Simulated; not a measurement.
# Cr4Te4, a composed functional: a self-consistent calculation at fixed positions

Program: an electronic-structure code (development build), plane waves with its own PAW datasets. The cell is a slab in vacuum. It was generated, and needn't be a real material.

## Input

Lengths are in Å, energies in eV and positions fractional. Keys for the starting density, mixing and convergence are left out.

```yaml
crystal:
  lattice:
    - [6.271505, 0.0, 0.0]
    - [-0.203445, -3.977658, 0.0]
    - [0.0, 0.0, 16.993284]
  atoms:
    - { symbol: Cr, position: [0.004648, 0.940077, 0.03109] }
    - { symbol: Cr, position: [0.998359, 0.478481, 0.226214] }
    - { symbol: Cr, position: [0.495457, 0.902169, 0.031467] }
    - { symbol: Cr, position: [0.516905, 0.48035, 0.224105] }
    - { symbol: Te, position: [0.27961, 0.434695, 0.105424] }
    - { symbol: Te, position: [0.247188, 0.971116, 0.285737] }
    - { symbol: Te, position: [0.735821, 0.944283, 0.164835] }
    - { symbol: Te, position: [0.763582, 0.478791, 0.358068] }
kpoints:
  mp_grid: { grid: [3, 5, 1], shift: [0.0, 0.5, 0.0] }
magnetization:
  spin_polarized: false
scf:
  occupations: { method: fermi_dirac }
  lower_state_search: "off"
hamiltonian:
  pseudopotentials: { kind: paw }
  xc: { exchange: r2scan, correlation: pbesol }
basis:
  ecutwfc: 500
```

## Result

- Free energy: -41552.1180 eV per cell, -5194.0147 eV per atom (its zero depends on the PAW datasets)
- Energy extrapolated to zero smearing: -41551.8333 eV per cell
- Valence electrons: 120
- k-points at the start of the run: 8
- Spin: not polarised

Electrons near each atom are the smooth valence density's integral over a sphere (radii in Å: Cr 1.40, Te 1.40). The spheres may overlap, only waves up to 11 Å⁻¹ are summed, and the values aren't ionic charges.

| Atom | Electrons |
|---|---|
| Cr 1 | 12.77 |
| Cr 2 | 13.23 |
| Cr 3 | 12.96 |
| Cr 4 | 13.43 |
| Te 5 | 14.31 |
| Te 6 | 14.15 |
| Te 7 | 14.31 |
| Te 8 | 14.02 |

Long-wave Fourier components of the smooth valence density, as its integral over the cell times exp(-iG·r), in electrons:

| h k l | d, Å | Re | Im |
|---|---|---|---|
| 0 0 1 | 16.993 | 38.3 | -83.3 |
| 0 0 2 | 8.497 | -20.7 | -24.6 |
| 1 0 0 | 6.263 | -2.32 | 0.92 |
| 1 0 1 | 5.877 | -1.57 | -8.16 |
| 1 0 -1 | 5.877 | -5.53 | -11.0 |
| 0 0 3 | 5.664 | 10.9 | -0.20 |
| 1 0 2 | 5.042 | -8.48 | 2.56 |
| 1 0 -2 | 5.042 | 7.26 | -7.16 |
| 0 0 4 | 4.248 | 13.6 | -12.9 |
| 1 0 3 | 4.201 | 6.14 | -2.98 |
| 1 0 -3 | 4.201 | 0.66 | -7.19 |
| 0 1 0 | 3.978 | -2.56 | 7.39 |
| 0 1 1 | 3.873 | 17.5 | 20.9 |
| 0 1 -1 | 3.873 | 16.1 | -4.10 |

This state isn't known to be the ground state.
